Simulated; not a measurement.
# Si3Nb, a composed functional: a self-consistent calculation at fixed positions

Program: an electronic-structure code (development build), plane waves with its own PAW datasets. The cell is a known structure type with other elements put in, then strained and with its atoms displaced. It was generated, and needn't be a real material.

## Input

Lengths are in Å, energies in eV and positions fractional. Keys for the starting density, mixing and convergence are left out.

```yaml
crystal:
  lattice:
    - [-0.015778, 3.765572, 0.055901]
    - [3.809112, -0.015778, 0.057339]
    - [1.830553, 1.810442, -4.147551]
  atoms:
    - { symbol: Si, position: [0.525073, 0.450329, 0.980075], spin: 0.0 }
    - { symbol: Nb, position: [0.075338, 0.004745, 0.024983], spin: 1.0 }
    - { symbol: Si, position: [0.780366, 0.29988, 0.485049], spin: 0.0 }
    - { symbol: Si, position: [0.286624, 0.751545, 0.492389], spin: 0.0 }
kpoints:
  mp_grid: { grid: [3, 3, 3], shift: [0, 0, 0] }
magnetization:
  spin_polarized: true
scf:
  occupations: { method: fermi_dirac, width: 0.0422 }
hamiltonian:
  pseudopotentials: { kind: paw }
  xc:
    exchange: pbe
    correlation: pbe
    exx: { coeff: 0.112, omega: 0.266 }
basis:
  ecutwfc: 420
```

## Result

The hybrid ran on the mesh above. Its free energy and density were then corrected to a 5×5×4 mesh, by adding the change that a PBE run showed between the two meshes.

- Free energy: -6460.3078 eV per cell, -1615.0769 eV per atom (its zero depends on the PAW datasets)
- Valence electrons: 25
- k-points at the start of the run: 14
- Spin: collinear
- Total spin moment of the cell: about 0.1 μB

Electrons near each atom are the smooth valence density's integral over a sphere (radii in Å: Si 1.40, Nb 1.40). The spheres may overlap, only waves up to 11 Å⁻¹ are summed, and the values aren't ionic charges. The spin moments are the program's own, from other spheres that don't overlap.

| Atom | Electrons | Spin moment, μB |
|---|---|---|
| Si 1 | 3.71 | 0.01 |
| Nb 2 | 11.63 | 0.09 |
| Si 3 | 3.51 | 0.01 |
| Si 4 | 3.50 | 0.01 |

Long-wave Fourier components of the smooth valence density, as its integral over the cell times exp(-iG·r), in electrons:

| h k l | d, Å | Re | Im |
|---|---|---|---|
| 0 0 1 | 4.201 | 6.93 | -1.49 |
| 0 1 0 | 3.509 | 6.01 | -0.68 |
| 1 0 0 | 3.475 | 5.43 | -3.42 |
| 0 1 1 | 3.429 | 6.71 | -2.19 |
| 1 0 1 | 3.397 | 4.85 | -4.63 |
| 1 -1 0 | 2.689 | 4.61 | -2.88 |
| 1 1 1 | 2.665 | 3.88 | -3.01 |
| 1 1 0 | 2.296 | 4.87 | -2.42 |
| 0 1 -1 | 2.290 | 4.41 | 0.45 |
| 1 0 -1 | 2.280 | 4.10 | -1.38 |
| 1 -1 1 | 2.265 | 4.53 | -2.68 |
| 1 -1 -1 | 2.265 | 5.16 | -1.51 |
| 0 1 2 | 2.224 | 3.85 | -1.72 |
| 1 0 2 | 2.215 | 2.78 | -3.16 |

This state isn't known to be the ground state.
